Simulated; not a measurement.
# Cu4Cl4O2, PBE +U: a self-consistent calculation at fixed positions

Program: an electronic-structure code (development build), plane waves with its own PAW datasets. The cell matches entry 9004694 of the Crystallography Open Database, at 0.983 times its volume per atom.

## Input

Lengths are in Å, energies in eV and positions fractional. Keys for the starting density, mixing and convergence are left out.

```yaml
crystal:
  lattice:
    - [0.0, 4.77082293, 4.82207614]
    - [3.71304834, 0.0, 4.82207614]
    - [3.71304834, 4.77082293, 0.0]
  atoms:
    - { symbol: Cu, position: [0.5, 0.5, 0.5], spin: 1.0 }
    - { symbol: Cu, position: [0.5, 0.5, 0.0], spin: 1.0 }
    - { symbol: Cu, position: [0.0, 0.5, 0.5], spin: 1.0 }
    - { symbol: Cu, position: [0.5, 0.0, 0.5], spin: 1.0 }
    - { symbol: Cl, position: [0.32431, 0.32431, 0.92569] }
    - { symbol: Cl, position: [0.92569, 0.92569, 0.32431] }
    - { symbol: Cl, position: [0.67569, 0.67569, 0.07431] }
    - { symbol: Cl, position: [0.07431, 0.07431, 0.67569] }
    - { symbol: O, position: [0.625, 0.625, 0.625] }
    - { symbol: O, position: [0.375, 0.375, 0.375] }
kpoints:
  mp_grid: { grid: [4, 4, 4], shift: [0.5, 0.5, 0.0] }
magnetization:
  spin_polarized: true
scf:
  occupations: { method: fermi_dirac }
hamiltonian:
  pseudopotentials: { kind: paw }
  xc: pbe
  hubbard:
    projectors: all-electron-ortho-atomic
    sites: [{ species: Cu, l: d, u_eff: 6.04 }]
basis:
  ecutwfc: 420
```

## Result

- Free energy: -31949.8092 eV per cell, -3194.9809 eV per atom (its zero depends on the PAW datasets)
- Energy extrapolated to zero smearing: -31949.8070 eV per cell
- Valence electrons: 116
- k-points at the start of the run: 32 (the crystal's symmetry wasn't imposed)
- Spin: collinear
- Total spin moment of the cell: about 0.0 μB

Electrons near each atom are the smooth valence density's integral over a sphere (radii in Å: Cu 1.40, Cl 1.28, O 0.95). The spheres may overlap, only waves up to 11 Å⁻¹ are summed, and the values aren't ionic charges. The spin moments are the program's own, from other spheres that don't overlap.

| Atom | Electrons | Spin moment, μB |
|---|---|---|
| Cu 1 | 18.84 | 0.54 |
| Cu 2 | 18.84 | 0.54 |
| Cu 3 | 18.84 | -0.54 |
| Cu 4 | 18.84 | -0.54 |
| Cl 5 | 6.25 | 0.15 |
| Cl 6 | 6.25 | -0.15 |
| Cl 7 | 6.25 | 0.15 |
| Cl 8 | 6.25 | -0.15 |
| O 9 | 5.70 | 0.00 |
| O 10 | 5.70 | 0.00 |

Long-wave Fourier components of the smooth valence density, as the integral over the cell of the density times exp(-iG·r), in electrons:

| h k l | d, Å | Re | Im |
|---|---|---|---|
| 0 0 1 | 5.008 | -36.6 | 0.00 |
| 0 1 0 | 5.008 | -36.6 | 0.00 |
| 1 0 0 | 5.008 | -36.6 | 0.00 |
| 1 1 1 | 5.008 | 36.6 | 0.00 |
| 0 1 -1 | 3.392 | -3.66 | 0.00 |
| 2 1 1 | 3.392 | 3.66 | 0.00 |
| 1 0 -1 | 2.942 | -2.19 | 0.00 |
| 1 2 1 | 2.942 | 2.19 | 0.00 |
| 1 1 2 | 2.930 | -22.2 | 0.00 |
| 1 -1 0 | 2.930 | 22.2 | 0.00 |
| 1 1 -1 | 2.818 | 14.8 | 0.00 |
| 1 2 0 | 2.818 | -14.8 | 0.00 |
| 2 1 0 | 2.818 | -14.8 | 0.00 |
| 2 2 1 | 2.818 | -14.8 | 0.00 |

This state isn't known to be the ground state.
